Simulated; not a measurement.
# Fe2C2O6, PBE +U: a self-consistent calculation at fixed positions

Program: an electronic-structure code (development build), plane waves with its own PAW datasets. The cell matches entry 9014728 of the Crystallography Open Database, at 0.971 times its volume per atom.

## Input

Lengths are in Å, energies in eV and positions fractional. Keys for the starting density, mixing and convergence are left out.

```yaml
crystal:
  lattice:
    - [2.29551407, 1.32531903, 4.94382544]
    - [-2.29551407, 1.32531903, 4.94382544]
    - [0.0, -2.65062817, 4.94382544]
  atoms:
    - { symbol: Fe, position: [0.0, 0.0, 0.0] }
    - { symbol: Fe, position: [0.5, 0.5, 0.5] }
    - { symbol: C, position: [0.25, 0.25, 0.25] }
    - { symbol: C, position: [0.75, 0.75, 0.75] }
    - { symbol: O, position: [0.528, 0.972, 0.25] }
    - { symbol: O, position: [0.25, 0.528, 0.972] }
    - { symbol: O, position: [0.972, 0.25, 0.528] }
    - { symbol: O, position: [0.472, 0.028, 0.75] }
    - { symbol: O, position: [0.75, 0.472, 0.028] }
    - { symbol: O, position: [0.028, 0.75, 0.472] }
kpoints:
  mp_grid: { grid: [5, 5, 5], shift: [0.0, 0.0, 0.0] }
magnetization:
  spin_polarized: true
scf:
  occupations: { method: methfessel_paxton, width: 0.0809 }
hamiltonian:
  pseudopotentials: { kind: paw }
  xc: pbe
  hubbard:
    projectors: all-electron-ortho-atomic
    sites: [{ species: Fe, l: d, u_eff: 5.14 }]
basis:
  ecutwfc: 420
```

## Result

- Free energy: -12862.2517 eV per cell, -1286.2252 eV per atom (its zero depends on the PAW datasets)
- Energy extrapolated to zero smearing: -12862.2517 eV per cell
- Valence electrons: 76
- k-points at the start of the run: 63 (the crystal's symmetry wasn't imposed)
- Spin: collinear
- Total spin moment of the cell: about 0.0 μB

Electrons near each atom are the smooth valence density's integral over a sphere (radii in Å: Fe 1.40, C 1.06, O 0.95). The spheres may overlap, only waves up to 11 Å⁻¹ are summed, and the values aren't ionic charges. The spin moments are the program's own, from other spheres that don't overlap.

| Atom | Electrons | Spin moment, μB |
|---|---|---|
| Fe 1 | 15.54 | 3.43 |
| Fe 2 | 15.54 | -3.43 |
| C 3 | 6.09 | 0.00 |
| C 4 | 6.09 | 0.00 |
| O 5 | 6.04 | 0.00 |
| O 6 | 6.04 | 0.00 |
| O 7 | 6.04 | 0.00 |
| O 8 | 6.04 | 0.00 |
| O 9 | 6.04 | 0.00 |
| O 10 | 6.04 | 0.00 |

Long-wave Fourier components of the smooth valence density, as its integral over the cell times exp(-iG·r), in electrons:

| h k l | d, Å | Re | Im |
|---|---|---|---|
| 0 1 0 | 3.840 | -0.03 | 0.00 |
| 1 0 0 | 3.840 | 0.03 | 0.00 |
| 1 1 0 | 3.504 | 13.4 | 0.00 |
| 1 0 1 | 3.504 | 13.4 | 0.00 |
| 0 1 1 | 3.504 | 13.4 | 0.00 |
| 1 2 1 | 2.712 | 30.3 | 0.00 |
| 2 1 1 | 2.712 | 30.3 | 0.00 |
| 1 1 2 | 2.712 | 30.3 | 0.00 |
| 2 2 2 | 2.472 | -6.21 | 0.00 |
| 2 1 2 | 2.377 | 0.18 | 0.00 |
| 1 2 2 | 2.377 | -0.18 | 0.00 |
| 0 1 -1 | 2.296 | 12.4 | 0.00 |
| 1 0 -1 | 2.296 | 12.4 | 0.00 |
| 1 -1 0 | 2.296 | 12.5 | 0.00 |

This state isn't known to be the ground state.
